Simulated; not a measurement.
# GdBi2O4I, PBE: a self-consistent calculation at fixed positions

Program: an electronic-structure code (development build), plane waves with its own PAW datasets. The cell matches entry 1526543 of the Crystallography Open Database, at 1.021 times its volume per atom.

## Input

Lengths are in Å, energies in eV and positions fractional. Keys for the starting density, mixing and convergence are left out.

```yaml
crystal:
  lattice:
    - [3.952807, 0.0, 0.0]
    - [0.0, 3.952807, 0.0]
    - [0.0, 0.0, 9.644136]
  atoms:
    - { symbol: Gd, position: [0.0, 0.0, 0.0] }
    - { symbol: Bi, position: [0.5, 0.5, 0.7396] }
    - { symbol: Bi, position: [0.5, 0.5, 0.2604] }
    - { symbol: O, position: [0.5, 0.0, 0.856] }
    - { symbol: O, position: [0.0, 0.5, 0.856] }
    - { symbol: O, position: [0.5, 0.0, 0.144] }
    - { symbol: O, position: [0.0, 0.5, 0.144] }
    - { symbol: I, position: [0.0, 0.0, 0.5] }
kpoints:
  mp_grid: { grid: [5, 5, 2], shift: [0.5, 0.5, 0.5] }
magnetization:
  spin_polarized: false
scf:
  occupations: { method: fermi_dirac }
  lower_state_search: "off"
hamiltonian:
  pseudopotentials: { kind: paw }
  xc: pbe
basis:
  ecutwfc: 420
```

## Result

- Free energy: -43905.4611 eV per cell, -5488.1826 eV per atom (its zero depends on the PAW datasets)
- Energy extrapolated to zero smearing: -43905.1078 eV per cell
- Valence electrons: 89
- k-points at the start of the run: 6
- Spin: not polarised

Electrons near each atom are the smooth valence density's integral over a sphere (radii in Å: Gd 1.40, Bi 1.40, O 0.95, I 1.40). The spheres may overlap, only waves up to 11 Å⁻¹ are summed, and the values aren't ionic charges.

| Atom | Electrons |
|---|---|
| Gd 1 | 15.83 |
| Bi 2 | 12.67 |
| Bi 3 | 12.67 |
| O 4 | 5.65 |
| O 5 | 5.65 |
| O 6 | 5.65 |
| O 7 | 5.65 |
| I 8 | 15.12 |

Long-wave Fourier components of the smooth valence density, as its integral over the cell times exp(-iG·r), in electrons:

| h k l | d, Å | Re | Im |
|---|---|---|---|
| 0 0 1 | 9.644 | 13.5 | 0.00 |
| 0 0 2 | 4.822 | 0.42 | 0.00 |
| 0 1 0 | 3.953 | 5.40 | 0.00 |
| 1 0 0 | 3.953 | 5.40 | 0.00 |
| 0 1 1 | 3.658 | 1.75 | 0.00 |
| 0 1 -1 | 3.658 | 1.75 | 0.00 |
| 1 0 1 | 3.658 | 1.75 | 0.00 |
| 1 0 -1 | 3.658 | 1.75 | 0.00 |
| 0 0 3 | 3.215 | -13.5 | 0.00 |
| 0 1 2 | 3.057 | 36.8 | 0.00 |
| 0 1 -2 | 3.057 | 36.8 | 0.00 |
| 1 0 2 | 3.057 | 36.8 | 0.00 |
| 1 0 -2 | 3.057 | 36.8 | 0.00 |
| 1 1 0 | 2.795 | 16.6 | 0.00 |

This state isn't known to be the ground state.
